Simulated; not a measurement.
# Th, r2SCAN0: a self-consistent calculation at fixed positions

Program: an electronic-structure code (development build), plane waves with its own PAW datasets. The cell is a known structure type with other elements put in, at an estimated volume. It was generated, and needn't be a real material.

## Input

Lengths are in Å, energies in eV and positions fractional. Keys for the starting density, mixing and convergence are left out.

```yaml
crystal:
  lattice:
    - [-2.35928, 2.35928, 2.35928]
    - [2.35928, -2.35928, 2.35928]
    - [2.35928, 2.35928, -2.35928]
  atoms:
    - { symbol: Th, position: [0.0, 0.0, 0.0] }
kpoints:
  mp_grid: { grid: [3, 3, 3], shift: [0, 0, 0] }
magnetization:
  spin_polarized: false
scf:
  occupations: { method: fermi_dirac }
hamiltonian:
  pseudopotentials: { kind: paw }
  xc: r2scan0
basis:
  ecutwfc: 500
```

## Result

The hybrid ran on the mesh above. Its free energy and density were then corrected to a 5×5×5 mesh, by adding the change that an r2SCAN run showed between the two meshes.

- Free energy: -13239.9133 eV per cell, -13239.9133 eV per atom (its zero depends on the PAW datasets)
- Valence electrons: 12
- k-points at the start of the run: 4
- Spin: not polarised

Electrons near each atom are the smooth valence density's integral over a sphere (radii in Å: Th 1.40). The spheres may overlap, only waves up to 11 Å⁻¹ are summed, and the values aren't ionic charges.

| Atom | Electrons |
|---|---|
| Th 1 | 8.23 |

Long-wave Fourier components of the smooth valence density, as its integral over the cell times exp(-iG·r), in electrons:

| h k l | d, Å | Re | Im |
|---|---|---|---|
| 0 0 1 | 3.337 | 4.37 | 0.00 |
| 0 1 0 | 3.337 | 4.37 | 0.00 |
| 0 1 -1 | 3.337 | 4.37 | 0.00 |
| 1 0 0 | 3.337 | 4.37 | 0.00 |
| 1 0 -1 | 3.337 | 4.37 | 0.00 |
| 1 -1 0 | 3.337 | 4.37 | 0.00 |
| 1 1 -1 | 2.359 | 2.14 | 0.00 |
| 1 -1 1 | 2.359 | 2.14 | 0.00 |
| 1 -1 -1 | 2.359 | 2.14 | 0.00 |
| 0 1 1 | 1.926 | 0.87 | 0.00 |
| 0 1 -2 | 1.926 | 0.87 | 0.00 |
| 0 2 -1 | 1.926 | 0.87 | 0.00 |
| 1 0 1 | 1.926 | 0.87 | 0.00 |
| 1 0 -2 | 1.926 | 0.87 | 0.00 |

A later search on this cell and these settings reached a lower state, so the state above isn't the ground state.
